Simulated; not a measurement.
# B3N6BrSr4, PBE: a self-consistent calculation at fixed positions

Program: an electronic-structure code (development build), plane waves with its own PAW datasets. The cell is a known structure type with other elements put in, then strained and with its atoms displaced. It was generated, and needn't be a real material.

## Input

Lengths are in Å, energies in eV and positions fractional. Keys for the starting density, mixing and convergence are left out.

```yaml
crystal:
  lattice:
    - [-3.796751, 3.692805, 3.637889]
    - [3.822276, -3.76316, 3.73377]
    - [3.755939, 3.722348, -3.708244]
  atoms:
    - { symbol: B, position: [0.981587, 0.492576, 0.500433] }
    - { symbol: B, position: [0.495783, 0.990408, 0.487616] }
    - { symbol: B, position: [0.478246, 0.481597, 0.979142] }
    - { symbol: "N", position: [0.012086, 0.334395, 0.330464] }
    - { symbol: "N", position: [0.337626, 0.022618, 0.3535] }
    - { symbol: "N", position: [0.997436, 0.70189, 0.687277] }
    - { symbol: "N", position: [0.686293, 0.99058, 0.671237] }
    - { symbol: "N", position: [0.319582, 0.313229, 0.007457] }
    - { symbol: "N", position: [0.676895, 0.700817, 0.010772] }
    - { symbol: Br, position: [0.994638, 0.995188, 0.990164] }
    - { symbol: Sr, position: [0.516614, 0.496804, 0.497223] }
    - { symbol: Sr, position: [0.50911, 0.992683, 0.011193] }
    - { symbol: Sr, position: [0.970455, 0.983345, 0.490689] }
    - { symbol: Sr, position: [0.03007, 0.527159, 0.020436] }
kpoints:
  mp_grid: { grid: [4, 4, 4], shift: [0.0, 0.0, 0.0] }
magnetization:
  spin_polarized: false
scf:
  occupations: { method: fermi_dirac }
  lower_state_search: "off"
hamiltonian:
  pseudopotentials: { kind: paw }
  xc: pbe
basis:
  ecutwfc: 420
```

## Result

- Free energy: -19736.5336 eV per cell, -1409.7524 eV per atom (its zero depends on the PAW datasets)
- Energy extrapolated to zero smearing: -19736.4339 eV per cell
- Valence electrons: 86
- k-points at the start of the run: 36
- Spin: not polarised

Electrons near each atom are the smooth valence density's integral over a sphere (radii in Å: B 1.15, N 1.02, Br 1.40, Sr 1.40). The spheres may overlap, only waves up to 11 Å⁻¹ are summed, and the values aren't ionic charges.

| Atom | Electrons |
|---|---|
| B 1 | 3.99 |
| B 2 | 4.76 |
| B 3 | 4.17 |
| N 4 | 5.02 |
| N 5 | 5.25 |
| N 6 | 5.00 |
| N 7 | 5.05 |
| N 8 | 5.10 |
| N 9 | 4.98 |
| Br 10 | 6.18 |
| Sr 11 | 8.14 |
| Sr 12 | 8.12 |
| Sr 13 | 8.16 |
| Sr 14 | 8.07 |

Long-wave Fourier components of the smooth valence density, as its integral over the cell times exp(-iG·r), in electrons:

| h k l | d, Å | Re | Im |
|---|---|---|---|
| 1 -1 0 | 5.328 | 5.44 | 0.93 |
| 0 1 0 | 5.301 | 5.46 | 2.36 |
| 0 1 -1 | 5.277 | 4.73 | 0.15 |
| 0 0 1 | 5.271 | 2.99 | -1.53 |
| 1 0 -1 | 5.266 | 4.53 | -3.24 |
| 1 0 0 | 5.178 | 3.74 | 1.24 |
| 1 -1 -1 | 3.789 | -3.79 | 0.28 |
| 1 -1 1 | 3.707 | -2.72 | 3.08 |
| 1 1 -1 | 3.685 | -3.23 | -0.42 |
| 1 -2 0 | 3.096 | -7.28 | 0.98 |
| 1 -2 1 | 3.069 | -7.47 | 0.31 |
| 2 -1 -1 | 3.062 | -9.40 | -3.01 |
| 1 0 -2 | 3.060 | -10.8 | 0.01 |
| 0 2 -1 | 3.057 | -9.29 | -0.39 |

This state isn't known to be the ground state.
